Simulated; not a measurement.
# O4Zr2, PBE: a self-consistent calculation at fixed positions

Program: an electronic-structure code (development build), plane waves with its own PAW datasets. The cell is strained, with displaced atoms. It was generated, and needn't be a real material.

## Input

Lengths are in Å, energies in eV and positions fractional. Keys for the starting density, mixing and convergence are left out.

```yaml
crystal:
  lattice:
    - [3.52916906, 0.1376407, -0.01969637]
    - [0.1376407, 3.58740087, -0.01373595]
    - [-0.02841692, -0.01981753, 5.26796353]
  atoms:
    - { symbol: O, position: [0.00174431, 0.5013239, 0.05287657] }
    - { symbol: O, position: [0.00363316, 0.49330767, 0.54817872] }
    - { symbol: O, position: [0.47150758, 0.00241091, 0.4468785] }
    - { symbol: O, position: [0.52586342, 0.99542128, 0.94118002] }
    - { symbol: Zr, position: [0.98404278, 0.98981196, 0.99275258] }
    - { symbol: Zr, position: [0.49481629, 0.50238223, 0.50009559] }
kpoints:
  mp_grid: { grid: [5, 5, 4], shift: [0.0, 0.0, 0.5] }
magnetization:
  spin_polarized: false
scf:
  occupations: { method: fermi_dirac }
  lower_state_search: "off"
hamiltonian:
  pseudopotentials: { kind: paw }
  xc: pbe
basis:
  ecutwfc: 420
```

## Result

- Free energy: -10637.0747 eV per cell, -1772.8458 eV per atom (its zero depends on the PAW datasets)
- Energy extrapolated to zero smearing: -10637.0747 eV per cell
- Valence electrons: 48
- k-points at the start of the run: 50
- Spin: not polarised

Electrons near each atom are the smooth valence density's integral over a sphere (radii in Å: O 0.95, Zr 1.40). The spheres may overlap, only waves up to 11 Å⁻¹ are summed, and the values aren't ionic charges.

| Atom | Electrons |
|---|---|
| O 1 | 6.00 |
| O 2 | 6.07 |
| O 3 | 6.01 |
| O 4 | 6.13 |
| Zr 5 | 12.32 |
| Zr 6 | 12.10 |

Long-wave Fourier components of the smooth valence density, as its integral over the cell times exp(-iG·r), in electrons:

| h k l | d, Å | Re | Im |
|---|---|---|---|
| 0 0 1 | 5.268 | -0.13 | 0.43 |
| 0 1 0 | 3.579 | 0.00 | 0.47 |
| 1 0 0 | 3.521 | 0.15 | 0.22 |
| 0 1 -1 | 2.970 | 11.7 | 0.14 |
| 0 1 1 | 2.951 | 11.7 | 1.22 |
| 1 0 -1 | 2.942 | 12.2 | 2.28 |
| 1 0 1 | 2.913 | 10.9 | 2.23 |
| 0 0 2 | 2.634 | 23.7 | 0.91 |
| 1 1 0 | 2.613 | -6.65 | 0.80 |
| 1 -1 0 | 2.418 | -6.39 | 0.63 |
| 1 1 -1 | 2.353 | 0.40 | 1.66 |
| 1 1 1 | 2.329 | -0.35 | 1.95 |
| 1 -1 -1 | 2.200 | 0.62 | 0.86 |
| 1 -1 1 | 2.196 | -0.47 | 1.15 |

This state isn't known to be the ground state.
